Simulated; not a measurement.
# PdHgCl6Cs2, PBE: a self-consistent calculation at fixed positions

Program: an electronic-structure code (development build), plane waves with its own PAW datasets. The cell is disordered. It was generated, and needn't be a real material.

## Input

Lengths are in Å, energies in eV and positions fractional. Keys for the starting density, mixing and convergence are left out.

```yaml
crystal:
  lattice:
    - [6.929455, -0.735528, 0.454138]
    - [-1.429723, 8.347398, -0.822343]
    - [0.031943, 0.390677, 5.950137]
  atoms:
    - { symbol: Pd, position: [0.215178, 0.255667, 0.203382] }
    - { symbol: Hg, position: [0.488248, 0.18772, 0.596887] }
    - { symbol: Cl, position: [0.77356, 0.082936, 0.282366] }
    - { symbol: Cl, position: [0.128335, 0.355218, 0.767511] }
    - { symbol: Cs, position: [0.375746, 0.717779, 0.103165] }
    - { symbol: Cs, position: [0.958929, 0.943249, 0.760478] }
    - { symbol: Cl, position: [0.806205, 0.635323, 0.334309] }
    - { symbol: Cl, position: [0.110997, 0.607575, 0.603785] }
    - { symbol: Cl, position: [0.482328, 0.518855, 0.592932] }
    - { symbol: Cl, position: [0.890966, 0.390118, 0.111545] }
kpoints:
  mp_grid: { grid: [3, 3, 3], shift: [0.0, 0.5, 0.0] }
magnetization:
  spin_polarized: false
scf:
  occupations: { method: fermi_dirac }
  lower_state_search: "off"
hamiltonian:
  pseudopotentials: { kind: paw }
  xc: pbe
basis:
  ecutwfc: 420
```

## Result

- Free energy: -38607.4389 eV per cell, -3860.7439 eV per atom (its zero depends on the PAW datasets)
- Energy extrapolated to zero smearing: -38607.3027 eV per cell
- Valence electrons: 98
- k-points at the start of the run: 14
- Spin: not polarised

Electrons near each atom are the smooth valence density's integral over a sphere (radii in Å: Pd 1.40, Hg 1.40, Cl 1.28, Cs 1.40). The spheres may overlap, only waves up to 11 Å⁻¹ are summed, and the values aren't ionic charges.

| Atom | Electrons |
|---|---|
| Pd 1 | 16.84 |
| Hg 2 | 18.44 |
| Cl 3 | 6.13 |
| Cl 4 | 6.06 |
| Cs 5 | 6.68 |
| Cs 6 | 6.68 |
| Cl 7 | 6.06 |
| Cl 8 | 6.14 |
| Cl 9 | 6.08 |
| Cl 10 | 6.03 |

Long-wave Fourier components of the smooth valence density, as its integral over the cell times exp(-iG·r), in electrons:

| h k l | d, Å | Re | Im |
|---|---|---|---|
| 0 1 0 | 8.176 | -6.92 | -26.8 |
| 1 0 0 | 6.700 | -1.95 | -13.6 |
| 1 -1 0 | 6.064 | 8.33 | -0.12 |
| 0 0 1 | 5.950 | -12.9 | -4.78 |
| 0 1 -1 | 4.849 | 3.08 | 2.45 |
| 0 1 1 | 4.774 | -4.68 | 7.01 |
| 1 1 0 | 4.599 | -16.5 | 13.6 |
| 1 0 1 | 4.579 | 15.8 | -10.9 |
| 1 -1 1 | 4.388 | 12.1 | 11.4 |
| 1 0 -1 | 4.330 | 13.8 | 2.45 |
| 1 -1 -1 | 4.119 | -8.63 | 23.1 |
| 0 2 0 | 4.088 | -18.3 | -14.3 |
| 1 -2 0 | 4.015 | 6.65 | 3.31 |
| 1 1 1 | 3.692 | -14.4 | -10.4 |

This state isn't known to be the ground state.
